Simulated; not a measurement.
# I6Cs2TeLi, PBE: a self-consistent calculation at fixed positions

Program: an electronic-structure code (development build), plane waves with its own PAW datasets. The cell is a crystal's, with a point defect. It was generated, and needn't be a real material.

## Input

Lengths are in Å, energies in eV and positions fractional. Keys for the starting density, mixing and convergence are left out.

```yaml
crystal:
  lattice:
    - [-0.035691, 5.813651, 5.842378]
    - [5.821326, -0.009422, 5.816108]
    - [5.818636, 5.784692, -0.006732]
  atoms:
    - { symbol: I, position: [0.78644, 0.257968, 0.22811] }
    - { symbol: I, position: [0.232419, 0.799921, 0.228686] }
    - { symbol: I, position: [0.282313, 0.712978, 0.749145] }
    - { symbol: I, position: [0.722867, 0.297952, 0.74766] }
    - { symbol: I, position: [0.239003, 0.253906, 0.742267] }
    - { symbol: I, position: [0.756778, 0.730498, 0.251124] }
    - { symbol: Cs, position: [0.237319, 0.234109, 0.242379] }
    - { symbol: Cs, position: [0.759951, 0.747071, 0.735845] }
    - { symbol: Te, position: [0.019382, 0.975878, 0.96517] }
    - { symbol: Li, position: [0.556085, 0.369893, 0.568795] }
kpoints:
  mp_grid: { grid: [3, 3, 3], shift: [0.0, 0.5, 0.0] }
magnetization:
  spin_polarized: false
scf:
  occupations: { method: fermi_dirac }
  lower_state_search: "off"
hamiltonian:
  pseudopotentials: { kind: paw }
  xc: pbe
total_charge: -1
basis:
  ecutwfc: 420
```

## Result

- Free energy: -63603.8452 eV per cell, -6360.3845 eV per atom (its zero depends on the PAW datasets)
- Energy extrapolated to zero smearing: -63603.7820 eV per cell
- Valence electrons: 140
- k-points at the start of the run: 14
- Spin: not polarised

Electrons near each atom are the smooth valence density's integral over a sphere (radii in Å: I 1.40, Cs 1.40, Te 1.40, Li 1.40). The spheres may overlap, only waves up to 11 Å⁻¹ are summed, and the values aren't ionic charges.

| Atom | Electrons |
|---|---|
| I 1 | 15.16 |
| I 2 | 15.16 |
| I 3 | 15.15 |
| I 4 | 15.24 |
| I 5 | 15.18 |
| I 6 | 15.12 |
| Cs 7 | 6.70 |
| Cs 8 | 6.69 |
| Te 9 | 14.11 |
| Li 10 | 3.15 |

Long-wave Fourier components of the smooth valence density, as its integral over the cell times exp(-iG·r), in electrons:

| h k l | d, Å | Re | Im |
|---|---|---|---|
| 1 0 0 | 6.761 | 13.7 | -0.93 |
| 0 1 0 | 6.720 | 6.34 | -0.34 |
| 0 0 1 | 6.716 | 14.0 | 4.23 |
| 1 1 1 | 6.706 | 8.09 | 3.24 |
| 0 1 1 | 5.838 | 31.0 | -5.26 |
| 1 1 0 | 5.832 | 31.3 | -9.63 |
| 1 0 1 | 5.804 | 31.9 | -10.8 |
| 1 0 -1 | 4.138 | -1.78 | 4.77 |
| 1 -1 0 | 4.129 | -0.08 | -9.90 |
| 2 1 1 | 4.121 | -3.27 | -8.14 |
| 1 2 1 | 4.114 | -4.94 | -6.04 |
| 0 1 -1 | 4.107 | -2.04 | 10.4 |
| 1 1 2 | 4.102 | -3.77 | 8.99 |
| 1 -1 -1 | 3.531 | 9.29 | -4.96 |

This state isn't known to be the ground state.
